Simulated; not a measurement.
# SeHo, a composed functional: a self-consistent calculation at fixed positions

Program: an electronic-structure code (development build), plane waves with its own PAW datasets. The cell is a known structure type with other elements put in, then strained and with its atoms displaced. It was generated, and needn't be a real material.

## Input

Lengths are in Å, energies in eV and positions fractional. Keys for the starting density, mixing and convergence are left out.

```yaml
crystal:
  lattice:
    - [0.012866, 2.875229, 3.010061]
    - [2.969261, -0.016088, 3.039015]
    - [2.915357, 2.850279, 0.037817]
  atoms:
    - { symbol: Se, position: [0.454759, 0.486571, 0.545514] }
    - { symbol: Ho, position: [0.997223, 0.082752, 0.008741] }
kpoints:
  mp_grid: { grid: [5, 5, 5], shift: [0.5, 0.5, 0.0] }
magnetization:
  spin_polarized: false
scf:
  occupations: { method: cold, width: 0.1135 }
hamiltonian:
  pseudopotentials: { kind: paw }
  xc: { exchange: r2scan, correlation: pbe }
basis:
  ecutwfc: 500
```

## Result

- Free energy: -16807.6588 eV per cell, -8403.8294 eV per atom (its zero depends on the PAW datasets)
- Energy extrapolated to zero smearing: -16807.6395 eV per cell
- Valence electrons: 37
- k-points at the start of the run: 63
- Spin: not polarised

Electrons near each atom are the smooth valence density's integral over a sphere (radii in Å: Se 1.40, Ho 1.40). The spheres may overlap, only waves up to 11 Å⁻¹ are summed, and the values aren't ionic charges.

| Atom | Electrons |
|---|---|
| Se 1 | 15.31 |
| Ho 2 | 18.98 |

Long-wave Fourier components of the smooth valence density, as its integral over the cell times exp(-iG·r), in electrons:

| h k l | d, Å | Re | Im |
|---|---|---|---|
| 0 1 0 | 3.428 | 0.96 | -8.37 |
| 1 1 1 | 3.402 | 0.67 | -8.79 |
| 1 0 0 | 3.385 | 3.32 | -3.07 |
| 0 0 1 | 3.345 | 3.29 | 2.53 |
| 1 1 0 | 3.005 | 22.2 | -2.60 |
| 0 1 1 | 2.935 | 21.8 | -9.44 |
| 1 0 1 | 2.871 | 23.8 | -0.51 |
| 1 2 1 | 2.124 | 12.9 | -7.55 |
| 2 1 1 | 2.079 | 16.0 | -2.20 |
| 1 0 -1 | 2.076 | 16.6 | 5.05 |
| 0 1 -1 | 2.072 | 16.3 | -1.51 |
| 1 -1 0 | 2.067 | 16.3 | 6.62 |
| 1 1 2 | 2.038 | 15.6 | -7.14 |
| 1 2 0 | 1.812 | -1.85 | -10.2 |

This state isn't known to be the ground state.
